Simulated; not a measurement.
# Hg3Tb, r2SCAN: a self-consistent calculation at fixed positions

Program: an electronic-structure code (development build), plane waves with its own PAW datasets. The cell is a known structure type with other elements put in, at an estimated volume. It was generated, and needn't be a real material.

## Input

Lengths are in Å, energies in eV and positions fractional. Keys for the starting density, mixing and convergence are left out.

```yaml
crystal:
  lattice:
    - [4.50024283, 0.0, 0.0]
    - [0.0, 4.50024283, 0.0]
    - [0.0, 0.0, 4.50024283]
  atoms:
    - { symbol: Hg, position: [0.0, 0.5, 0.5] }
    - { symbol: Hg, position: [0.5, 0.0, 0.5] }
    - { symbol: Hg, position: [0.5, 0.5, 0.0] }
    - { symbol: Tb, position: [0.0, 0.0, 0.0] }
kpoints:
  mp_grid: { grid: [4, 4, 4], shift: [0.5, 0.5, 0.5] }
magnetization:
  spin_polarized: false
scf:
  occupations: { method: fermi_dirac }
  lower_state_search: standard
hamiltonian:
  pseudopotentials: { kind: paw }
  xc: r2scan
basis:
  ecutwfc: 500
```

## Result

- Free energy: -51436.4326 eV per cell, -12859.1082 eV per atom (its zero depends on the PAW datasets)
- Energy extrapolated to zero smearing: -51436.3375 eV per cell
- Valence electrons: 79
- k-points at the start of the run: 32 (the crystal's symmetry wasn't imposed)
- Spin: not polarised

Electrons near each atom are the smooth valence density's integral over a sphere (radii in Å: Hg 1.40, Tb 1.40). The spheres may overlap, only waves up to 11 Å⁻¹ are summed, and the values aren't ionic charges.

| Atom | Electrons |
|---|---|
| Hg 1 | 18.68 |
| Hg 2 | 18.68 |
| Hg 3 | 18.68 |
| Tb 4 | 16.80 |

Long-wave Fourier components of the smooth valence density, as the integral over the cell of the density times exp(-iG·r), in electrons:

| h k l | d, Å | Re | Im |
|---|---|---|---|
| 0 0 1 | 4.500 | -1.32 | 0.00 |
| 0 1 0 | 4.500 | -1.32 | 0.00 |
| 1 0 0 | 4.500 | -1.32 | 0.00 |
| 0 1 1 | 3.182 | -1.07 | 0.00 |
| 0 1 -1 | 3.182 | -1.06 | 0.00 |
| 1 0 1 | 3.182 | -1.07 | 0.00 |
| 1 0 -1 | 3.182 | -1.06 | 0.00 |
| 1 1 0 | 3.182 | -1.07 | 0.00 |
| 1 -1 0 | 3.182 | -1.06 | 0.00 |
| 1 1 1 | 2.598 | 43.0 | 0.00 |
| 1 1 -1 | 2.598 | 43.0 | 0.00 |
| 1 -1 1 | 2.598 | 43.0 | 0.00 |
| 1 -1 -1 | 2.598 | 43.0 | 0.00 |
| 0 0 2 | 2.250 | 36.5 | 0.00 |

This state isn't known to be the ground state. Spin polarisation was switched off, and a magnetic state may lie much lower.
